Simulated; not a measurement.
# Al2Si2Na2, PBE: a self-consistent calculation at fixed positions

Program: an electronic-structure code (development build), plane waves with its own PAW datasets. The cell is strained, with displaced atoms. It was generated, and needn't be a real material.

## Input

Lengths are in Å, energies in eV and positions fractional. Keys for the starting density, mixing and convergence are left out.

```yaml
crystal:
  lattice:
    - [3.971496, 0.039971, 0.036897]
    - [0.039971, 3.999601, 0.099474]
    - [0.065843, 0.177513, 7.266888]
  atoms:
    - { symbol: Al, position: [0.783044, 0.219072, 0.999492] }
    - { symbol: Al, position: [0.246363, 0.75628, 0.007696] }
    - { symbol: Si, position: [0.232283, 0.218999, 0.233933] }
    - { symbol: Si, position: [0.753738, 0.769135, 0.793016] }
    - { symbol: Na, position: [0.254879, 0.272818, 0.625784] }
    - { symbol: Na, position: [0.763748, 0.743959, 0.394776] }
kpoints:
  mp_grid: { grid: [5, 5, 3], shift: [0.0, 0.0, 0.0] }
magnetization:
  spin_polarized: false
scf:
  occupations: { method: fermi_dirac }
  lower_state_search: "off"
hamiltonian:
  pseudopotentials: { kind: paw }
  xc: pbe
basis:
  ecutwfc: 420
```

## Result

- Free energy: -5319.5224 eV per cell, -886.5871 eV per atom (its zero depends on the PAW datasets)
- Energy extrapolated to zero smearing: -5319.4949 eV per cell
- Valence electrons: 32
- k-points at the start of the run: 38
- Spin: not polarised

Electrons near each atom are the smooth valence density's integral over a sphere (radii in Å: Al 1.40, Si 1.40, Na 1.40). The spheres may overlap, only waves up to 11 Å⁻¹ are summed, and the values aren't ionic charges.

| Atom | Electrons |
|---|---|
| Al 1 | 2.29 |
| Al 2 | 2.27 |
| Si 3 | 3.34 |
| Si 4 | 3.45 |
| Na 5 | 8.34 |
| Na 6 | 8.35 |

Long-wave Fourier components of the smooth valence density, as the integral over the cell of the density times exp(-iG·r), in electrons:

| h k l | d, Å | Re | Im |
|---|---|---|---|
| 0 0 1 | 7.259 | -6.66 | 0.59 |
| 0 1 0 | 3.995 | -0.35 | 0.13 |
| 1 0 0 | 3.970 | 0.99 | -0.02 |
| 0 0 2 | 3.630 | 0.32 | 0.25 |
| 0 1 1 | 3.575 | 7.30 | -1.04 |
| 1 0 1 | 3.510 | 5.94 | -1.01 |
| 1 0 -1 | 3.458 | -6.19 | 0.34 |
| 0 1 -1 | 3.430 | -5.03 | 0.30 |
| 1 1 0 | 2.844 | -14.0 | 1.28 |
| 1 -1 0 | 2.789 | 13.9 | 0.07 |
| 0 1 2 | 2.755 | -13.3 | 2.44 |
| 1 0 2 | 2.703 | -13.0 | 2.39 |
| 1 1 1 | 2.692 | 8.75 | -1.60 |
| 1 0 -2 | 2.656 | 13.1 | 0.98 |

This state isn't known to be the ground state.
